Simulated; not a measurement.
# Sc2Al2O2C2, r2SCAN: a self-consistent calculation at fixed positions

Program: an electronic-structure code (development build), plane waves with its own PAW datasets. The cell is strained, with displaced atoms. It was generated, and needn't be a real material.

## Input

Lengths are in Å, energies in eV and positions fractional. Keys for the starting density, mixing and convergence are left out.

```yaml
crystal:
  lattice:
    - [1.65615, 2.86794, 0.010668]
    - [-1.665437, 2.873302, -0.002659]
    - [0.044135, -1.89951, 10.200032]
  atoms:
    - { symbol: Sc, position: [0.96418, 0.967485, 0.989815] }
    - { symbol: Sc, position: [0.520968, 0.503188, 0.512738] }
    - { symbol: Al, position: [0.792835, 0.695987, 0.228764] }
    - { symbol: Al, position: [0.257145, 0.208447, 0.780364] }
    - { symbol: O, position: [0.212349, 0.150555, 0.599842] }
    - { symbol: O, position: [0.790286, 0.853626, 0.405427] }
    - { symbol: C, position: [0.621872, 0.596937, 0.862934] }
    - { symbol: C, position: [0.336965, 0.31935, 0.141326] }
kpoints:
  mp_grid: { grid: [6, 6, 2], shift: [0.5, 0.5, 0.0] }
magnetization:
  spin_polarized: false
scf:
  occupations: { method: fermi_dirac, width: 0.013 }
  lower_state_search: "off"
hamiltonian:
  pseudopotentials: { kind: paw }
  xc: r2scan
basis:
  ecutwfc: 500
```

## Result

- Free energy: -7011.3179 eV per cell, -876.4147 eV per atom (its zero depends on the PAW datasets)
- Energy extrapolated to zero smearing: -7011.3172 eV per cell
- Valence electrons: 48
- k-points at the start of the run: 36
- Spin: not polarised

Electrons near each atom are the smooth valence density's integral over a sphere (radii in Å: Sc 1.40, Al 1.40, O 0.95, C 1.06). The spheres may overlap, only waves up to 11 Å⁻¹ are summed, and the values aren't ionic charges.

| Atom | Electrons |
|---|---|
| Sc 1 | 9.79 |
| Sc 2 | 9.90 |
| Al 3 | 2.95 |
| Al 4 | 2.93 |
| O 5 | 5.86 |
| O 6 | 5.80 |
| C 7 | 3.93 |
| C 8 | 3.85 |

Long-wave Fourier components of the smooth valence density, as its integral over the cell times exp(-iG·r), in electrons:

| h k l | d, Å | Re | Im |
|---|---|---|---|
| 0 0 1 | 10.202 | -3.66 | 1.50 |
| 0 0 2 | 5.101 | 16.6 | -0.19 |
| 0 0 3 | 3.401 | -3.23 | 3.08 |
| 0 1 0 | 2.865 | 2.19 | 0.46 |
| 1 0 0 | 2.861 | -0.82 | 1.69 |
| 1 1 -1 | 2.857 | -3.77 | 0.88 |
| 0 1 -1 | 2.832 | 3.70 | 1.19 |
| 1 1 0 | 2.823 | 4.20 | 1.26 |
| 1 0 -1 | 2.817 | 5.56 | 0.85 |
| 1 0 1 | 2.695 | 10.2 | -0.27 |
| 0 1 1 | 2.690 | 7.13 | 0.01 |
| 1 1 -2 | 2.685 | 12.2 | 0.22 |
| 0 1 -2 | 2.611 | 11.4 | 0.81 |
| 1 1 1 | 2.602 | 9.83 | 4.57 |

This state isn't known to be the ground state.
